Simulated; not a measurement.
# Mn2S4K4, PBE: a self-consistent calculation at fixed positions

Program: an electronic-structure code (development build), plane waves with its own PAW datasets. The cell is strained, with displaced atoms. It was generated, and needn't be a real material.

## Input

Lengths are in Å, energies in eV and positions fractional. Keys for the starting density, mixing and convergence are left out.

```yaml
crystal:
  lattice:
    - [0.117491, -0.160702, 5.977469]
    - [6.540049, 0.029473, 0.131809]
    - [3.238142, 6.221343, -3.087147]
  atoms:
    - { symbol: Mn, position: [0.262326, 0.988889, 0.010658] }
    - { symbol: Mn, position: [0.745064, 0.012807, 0.994283] }
    - { symbol: S, position: [0.90012, 0.298785, 0.799262] }
    - { symbol: S, position: [0.111745, 0.709252, 0.209581] }
    - { symbol: S, position: [0.606549, 0.088438, 0.208535] }
    - { symbol: S, position: [0.388539, 0.912883, 0.793482] }
    - { symbol: K, position: [0.150458, 0.204596, 0.286178] }
    - { symbol: K, position: [0.842571, 0.814732, 0.697831] }
    - { symbol: K, position: [0.356397, 0.494986, 0.706378] }
    - { symbol: K, position: [0.652101, 0.508013, 0.300964] }
kpoints:
  mp_grid: { grid: [4, 3, 3], shift: [0.5, 0.0, 0.0] }
magnetization:
  spin_polarized: false
scf:
  occupations: { method: fermi_dirac }
  lower_state_search: "off"
hamiltonian:
  pseudopotentials: { kind: paw }
  xc: pbe
basis:
  ecutwfc: 420
```

## Result

- Free energy: -17563.8683 eV per cell, -1756.3868 eV per atom (its zero depends on the PAW datasets)
- Energy extrapolated to zero smearing: -17563.7067 eV per cell
- Valence electrons: 90
- k-points at the start of the run: 18
- Spin: not polarised

Electrons near each atom are the smooth valence density's integral over a sphere (radii in Å: Mn 1.40, S 1.32, K 1.40). The spheres may overlap, only waves up to 11 Å⁻¹ are summed, and the values aren't ionic charges.

| Atom | Electrons |
|---|---|
| Mn 1 | 14.68 |
| Mn 2 | 14.61 |
| S 3 | 5.40 |
| S 4 | 5.41 |
| S 5 | 5.42 |
| S 6 | 5.40 |
| K 7 | 7.89 |
| K 8 | 7.89 |
| K 9 | 7.89 |
| K 10 | 7.89 |

Long-wave Fourier components of the smooth valence density, as its integral over the cell times exp(-iG·r), in electrons:

| h k l | d, Å | Re | Im |
|---|---|---|---|
| 0 0 1 | 6.119 | 24.1 | -0.61 |
| 0 1 1 | 5.791 | 22.6 | -0.98 |
| 0 1 0 | 5.740 | 22.6 | -0.27 |
| 1 0 -1 | 5.481 | 0.56 | -0.47 |
| 1 0 0 | 5.253 | -1.76 | 0.05 |
| 1 1 0 | 4.498 | 0.71 | -0.22 |
| 1 -1 -1 | 4.321 | -1.79 | -0.20 |
| 1 1 -1 | 3.683 | 7.37 | -1.04 |
| 1 -1 -2 | 3.609 | -7.35 | 0.29 |
| 1 1 1 | 3.568 | -6.47 | 0.02 |
| 0 1 2 | 3.477 | 32.1 | -1.52 |
| 1 -1 0 | 3.456 | 3.28 | 0.78 |
| 1 0 -2 | 3.456 | 1.51 | 1.05 |
| 0 1 -1 | 3.445 | 32.3 | -0.75 |

This state isn't known to be the ground state.
